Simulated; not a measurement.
# Ni8V4Ga4N, a composed functional: a self-consistent calculation at fixed positions

Program: an electronic-structure code (development build), plane waves with its own PAW datasets. The cell is a crystal's, with a point defect. It was generated, and needn't be a real material.

## Input

Lengths are in Å, energies in eV and positions fractional. Keys for the starting density, mixing and convergence are left out.

```yaml
crystal:
  lattice:
    - [-2.995978, -0.047822, 2.89614]
    - [2.913433, -6.095085, 2.909237]
    - [2.882597, 5.968607, 2.687116]
  atoms:
    - { symbol: Ni, position: [0.010925, 0.111886, 0.366253] }
    - { symbol: Ni, position: [0.990228, 0.632017, 0.897415] }
    - { symbol: Ni, position: [0.494527, 0.116498, 0.865208] }
    - { symbol: Ni, position: [0.513623, 0.636394, 0.377871] }
    - { symbol: Ni, position: [0.010372, 0.386923, 0.112468] }
    - { symbol: Ni, position: [0.980013, 0.841673, 0.620734] }
    - { symbol: Ni, position: [0.471164, 0.368652, 0.623415] }
    - { symbol: Ni, position: [0.529648, 0.87564, 0.129894] }
    - { symbol: V, position: [0.992693, 0.236122, 0.75132] }
    - { symbol: V, position: [0.008801, 0.757856, 0.251922] }
    - { symbol: V, position: [0.492697, 0.253036, 0.246479] }
    - { symbol: V, position: [0.533551, 0.768631, 0.774349] }
    - { symbol: Ga, position: [0.000276, 0.984755, 0.98572] }
    - { symbol: Ga, position: [0.00848, 0.515723, 0.507794] }
    - { symbol: Ga, position: [0.490648, 0.981696, 0.494065] }
    - { symbol: Ga, position: [0.481196, 0.497531, 0.989091] }
    - { symbol: "N", position: [0.188062, 0.316549, 0.472811] }
kpoints:
  mp_grid: { grid: [4, 3, 3], shift: [0.5, 0.0, 0.0] }
magnetization:
  spin_polarized: false
scf:
  occupations: { method: fermi_dirac }
  lower_state_search: "off"
hamiltonian:
  pseudopotentials: { kind: paw }
  xc: { exchange: r2scan, correlation: pbe }
basis:
  ecutwfc: 500
```

## Result

- Free energy: -73966.5005 eV per cell, -4350.9706 eV per atom (its zero depends on the PAW datasets)
- Energy extrapolated to zero smearing: -73966.2968 eV per cell
- Valence electrons: 253
- k-points at the start of the run: 18
- Spin: not polarised

Electrons near each atom are the smooth valence density's integral over a sphere (radii in Å: Ni 1.38, V 1.40, Ga 1.40, N 1.02). The spheres may overlap, only waves up to 11 Å⁻¹ are summed, and the values aren't ionic charges.

| Atom | Electrons |
|---|---|
| Ni 1 | 19.00 |
| Ni 2 | 18.00 |
| Ni 3 | 17.99 |
| Ni 4 | 17.94 |
| Ni 5 | 17.88 |
| Ni 6 | 18.10 |
| Ni 7 | 19.13 |
| Ni 8 | 18.02 |
| V 9 | 12.23 |
| V 10 | 12.40 |
| V 11 | 12.39 |
| V 12 | 12.37 |
| Ga 13 | 12.53 |
| Ga 14 | 13.57 |
| Ga 15 | 12.45 |
| Ga 16 | 12.48 |
| N 17 | 6.20 |

Long-wave Fourier components of the smooth valence density, as its integral over the cell times exp(-iG·r), in electrons:

| h k l | d, Å | Re | Im |
|---|---|---|---|
| 0 1 0 | 6.793 | 0.74 | 4.98 |
| 0 0 1 | 6.600 | -1.14 | -0.23 |
| 0 1 -1 | 6.029 | -1.01 | 2.54 |
| 1 0 0 | 4.164 | 2.17 | -2.92 |
| 0 1 1 | 4.025 | 1.77 | 2.25 |
| 0 2 -1 | 3.641 | 7.34 | 2.98 |
| 1 0 -1 | 3.589 | 2.75 | 6.36 |
| 1 -1 0 | 3.576 | 9.33 | 2.51 |
| 0 1 -2 | 3.552 | -9.34 | -3.21 |
| 1 1 0 | 3.524 | -17.0 | 8.76 |
| 1 1 -1 | 3.464 | 8.24 | 2.59 |
| 1 0 1 | 3.457 | -1.09 | 4.53 |
| 0 2 0 | 3.396 | -4.17 | 5.99 |
| 1 -1 1 | 3.389 | -0.47 | -0.12 |

This state isn't known to be the ground state.
